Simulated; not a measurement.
# Cu2O4Ga2, PBE +U: a self-consistent calculation at fixed positions

Program: an electronic-structure code (development build), plane waves with its own PAW datasets. The cell matches entry 1531589 of the Crystallography Open Database, at 0.977 times its volume per atom.

## Input

Lengths are in Å, energies in eV and positions fractional. Keys for the starting density, mixing and convergence are left out.

```yaml
crystal:
  lattice:
    - [2.9879875, 0.0, 0.0]
    - [-1.49399375, 2.58767061, 0.0]
    - [0.0, 0.0, 11.35345938]
  atoms:
    - { symbol: Cu, position: [0.3333, 0.6667, 0.25] }
    - { symbol: Cu, position: [0.6666, 0.3333, 0.75] }
    - { symbol: O, position: [0.3333, 0.6667, 0.0882] }
    - { symbol: O, position: [0.6666, 0.3333, 0.5882] }
    - { symbol: O, position: [0.3333, 0.6667, 0.4118] }
    - { symbol: O, position: [0.6667, 0.3334, 0.9118] }
    - { symbol: Ga, position: [0.0, 0.0, 0.0] }
    - { symbol: Ga, position: [0.0, 0.0, 0.5] }
kpoints:
  mp_grid: { grid: [7, 7, 2], shift: [0.0, 0.0, 0.5] }
magnetization:
  spin_polarized: true
scf:
  occupations: { method: fermi_dirac }
hamiltonian:
  pseudopotentials: { kind: paw }
  xc: pbe
  hubbard:
    projectors: all-electron-ortho-atomic
    sites: [{ species: Cu, l: d, u_eff: 2.12 }]
basis:
  ecutwfc: 420
```

## Result

- Free energy: -23086.0212 eV per cell, -2885.7527 eV per atom (its zero depends on the PAW datasets)
- Energy extrapolated to zero smearing: -23086.0211 eV per cell
- Valence electrons: 88
- k-points at the start of the run: 49
- Spin: collinear, with every site's spin moment under 0.01 μB

Electrons near each atom are the smooth valence density's integral over a sphere (radii in Å: Cu 1.40, O 0.95, Ga 1.40). The spheres may overlap, only waves up to 11 Å⁻¹ are summed, and the values aren't ionic charges.

| Atom | Electrons |
|---|---|
| Cu 1 | 18.99 |
| Cu 2 | 18.99 |
| O 3 | 5.77 |
| O 4 | 5.76 |
| O 5 | 5.76 |
| O 6 | 5.77 |
| Ga 7 | 12.85 |
| Ga 8 | 12.86 |

Long-wave Fourier components of the smooth valence density, as the integral over the cell of the density times exp(-iG·r), in electrons:

| h k l | d, Å | Re | Im |
|---|---|---|---|
| 0 0 2 | 5.677 | -2.21 | 0.00 |
| 0 0 4 | 2.838 | 35.6 | 0.00 |
| 1 0 0 | 2.588 | -4.96 | -0.01 |
| 1 -1 0 | 2.588 | -4.97 | -0.01 |
| 0 1 0 | 2.588 | -4.96 | 0.00 |
| 1 0 1 | 2.523 | -30.2 | -0.01 |
| 1 0 -1 | 2.523 | 30.2 | 0.01 |
| 1 -1 1 | 2.523 | 30.2 | 0.01 |
| 1 -1 -1 | 2.523 | -30.2 | -0.01 |
| 0 1 1 | 2.523 | 30.2 | 0.00 |
| 0 1 -1 | 2.523 | -30.2 | 0.00 |
| 1 0 2 | 2.355 | 25.2 | 0.01 |
| 1 0 -2 | 2.355 | 25.2 | 0.00 |
| 1 -1 2 | 2.355 | 25.2 | 0.00 |

This state isn't known to be the ground state.
